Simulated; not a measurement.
# IrLa2In8, PBE: a self-consistent calculation at fixed positions

Program: an electronic-structure code (development build), plane waves with its own PAW datasets. The cell is strained, with displaced atoms. It was generated, and needn't be a real material.

## Input

Lengths are in Å, energies in eV and positions fractional. Keys for the starting density, mixing and convergence are left out.

```yaml
crystal:
  lattice:
    - [4.847208, 0.048295, 0.029136]
    - [0.048295, 4.804982, 0.006246]
    - [0.076226, 0.016342, 12.686192]
  atoms:
    - { symbol: Ir, position: [0.028283, 0.991589, 0.495975] }
    - { symbol: La, position: [0.989905, 0.966444, 0.791419] }
    - { symbol: La, position: [0.006613, 0.993525, 0.182941] }
    - { symbol: In, position: [0.500142, 0.001244, 0.011108] }
    - { symbol: In, position: [0.94596, 0.483059, 0.989533] }
    - { symbol: In, position: [0.987589, 0.481441, 0.630073] }
    - { symbol: In, position: [0.490801, 0.994925, 0.609617] }
    - { symbol: In, position: [0.000294, 0.523385, 0.383802] }
    - { symbol: In, position: [0.507393, 0.035745, 0.37284] }
    - { symbol: In, position: [0.51606, 0.533863, 0.798075] }
    - { symbol: In, position: [0.474509, 0.525673, 0.213826] }
kpoints:
  mp_grid: { grid: [4, 4, 2], shift: [0.0, 0.5, 0.5] }
magnetization:
  spin_polarized: false
scf:
  occupations: { method: fermi_dirac }
  lower_state_search: "off"
hamiltonian:
  pseudopotentials: { kind: paw }
  xc: pbe
basis:
  ecutwfc: 420
```

## Result

- Free energy: -69222.3119 eV per cell, -6292.9374 eV per atom (its zero depends on the PAW datasets)
- Energy extrapolated to zero smearing: -69222.2326 eV per cell
- Valence electrons: 143
- k-points at the start of the run: 16
- Spin: not polarised

Electrons near each atom are the smooth valence density's integral over a sphere (radii in Å: Ir 1.40, La 1.40, In 1.40). The spheres may overlap, only waves up to 11 Å⁻¹ are summed, and the values aren't ionic charges.

| Atom | Electrons |
|---|---|
| Ir 1 | 15.86 |
| La 2 | 8.26 |
| La 3 | 8.24 |
| In 4 | 11.40 |
| In 5 | 11.40 |
| In 6 | 11.48 |
| In 7 | 11.48 |
| In 8 | 11.47 |
| In 9 | 11.46 |
| In 10 | 11.45 |
| In 11 | 11.45 |

Long-wave Fourier components of the smooth valence density, as its integral over the cell times exp(-iG·r), in electrons:

| h k l | d, Å | Re | Im |
|---|---|---|---|
| 0 0 1 | 12.685 | -14.4 | -0.39 |
| 0 0 2 | 6.343 | 7.31 | 0.15 |
| 1 0 0 | 4.846 | 6.95 | 1.17 |
| 0 1 0 | 4.804 | 7.65 | 3.54 |
| 1 0 1 | 4.545 | -17.4 | 8.11 |
| 1 0 -1 | 4.509 | -10.7 | 2.35 |
| 0 1 1 | 4.496 | -15.8 | -1.82 |
| 0 1 -1 | 4.489 | -12.9 | 3.06 |
| 0 0 3 | 4.229 | 6.48 | -1.97 |
| 1 0 2 | 3.873 | 15.3 | 1.23 |
| 0 1 2 | 3.834 | 19.3 | -8.55 |
| 1 0 -2 | 3.829 | 19.3 | 0.83 |
| 0 1 -2 | 3.825 | 21.0 | 0.26 |
| 1 1 0 | 3.446 | -12.0 | -5.11 |

This state isn't known to be the ground state.
